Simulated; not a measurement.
# SeHgCsCl6, PBE: a self-consistent calculation at fixed positions

Program: an electronic-structure code (development build), plane waves with its own PAW datasets. The cell is a crystal's, with a point defect. It was generated, and needn't be a real material.

## Input

Lengths are in Å, energies in eV and positions fractional. Keys for the starting density, mixing and convergence are left out.

```yaml
crystal:
  lattice:
    - [-0.027989, 5.24023, 4.893382]
    - [5.100056, 0.113336, 4.752056]
    - [5.166515, 5.165364, 0.046877]
  atoms:
    - { symbol: Se, position: [0.997989, 0.987305, 0.000191] }
    - { symbol: Hg, position: [0.240404, 0.251029, 0.264369] }
    - { symbol: Cs, position: [0.738318, 0.747576, 0.748033] }
    - { symbol: Cl, position: [0.749218, 0.241808, 0.230512] }
    - { symbol: Cl, position: [0.217887, 0.753062, 0.238968] }
    - { symbol: Cl, position: [0.244642, 0.760507, 0.759463] }
    - { symbol: Cl, position: [0.750978, 0.245951, 0.748895] }
    - { symbol: Cl, position: [0.234369, 0.224285, 0.772493] }
    - { symbol: Cl, position: [0.750723, 0.757646, 0.238598] }
kpoints:
  mp_grid: { grid: [3, 3, 3], shift: [0.0, 0.0, 0.5] }
magnetization:
  spin_polarized: true
scf:
  occupations: { method: gaussian, width: 0.0159 }
hamiltonian:
  pseudopotentials: { kind: paw }
  xc: pbe
total_charge: 1
basis:
  ecutwfc: 420
```

## Result

- Free energy: -31439.2106 eV per cell, -3493.2456 eV per atom (its zero depends on the PAW datasets)
- Energy extrapolated to zero smearing: -31439.2097 eV per cell
- Valence electrons: 86
- k-points at the start of the run: 14
- Spin: collinear, with every site's spin moment under 0.01 μB

Electrons near each atom are the smooth valence density's integral over a sphere (radii in Å: Se 1.40, Hg 1.40, Cs 1.40, Cl 1.28). The spheres may overlap, only waves up to 11 Å⁻¹ are summed, and the values aren't ionic charges.

| Atom | Electrons |
|---|---|
| Se 1 | 14.89 |
| Hg 2 | 18.12 |
| Cs 3 | 6.68 |
| Cl 4 | 6.07 |
| Cl 5 | 6.10 |
| Cl 6 | 6.08 |
| Cl 7 | 6.05 |
| Cl 8 | 6.15 |
| Cl 9 | 6.14 |

Long-wave Fourier components of the smooth valence density, as its integral over the cell times exp(-iG·r), in electrons:

| h k l | d, Å | Re | Im |
|---|---|---|---|
| 1 0 0 | 5.898 | 16.5 | -10.3 |
| 1 1 1 | 5.849 | 18.6 | 12.3 |
| 0 0 1 | 5.775 | 14.9 | -10.6 |
| 0 1 0 | 5.673 | 15.7 | -9.59 |
| 0 1 1 | 5.146 | 2.04 | 2.94 |
| 1 0 1 | 5.143 | 2.07 | -0.66 |
| 1 1 0 | 4.796 | 1.97 | -0.05 |
| 1 1 2 | 3.653 | 21.7 | -2.16 |
| 1 -1 0 | 3.623 | 21.3 | -0.72 |
| 2 1 1 | 3.576 | 21.5 | -0.17 |
| 1 0 -1 | 3.543 | 21.0 | 2.41 |
| 1 2 1 | 3.475 | 20.8 | 1.64 |
| 0 1 -1 | 3.443 | 20.8 | 1.33 |
| 2 1 2 | 3.116 | 9.08 | -8.89 |

This state isn't known to be the ground state.
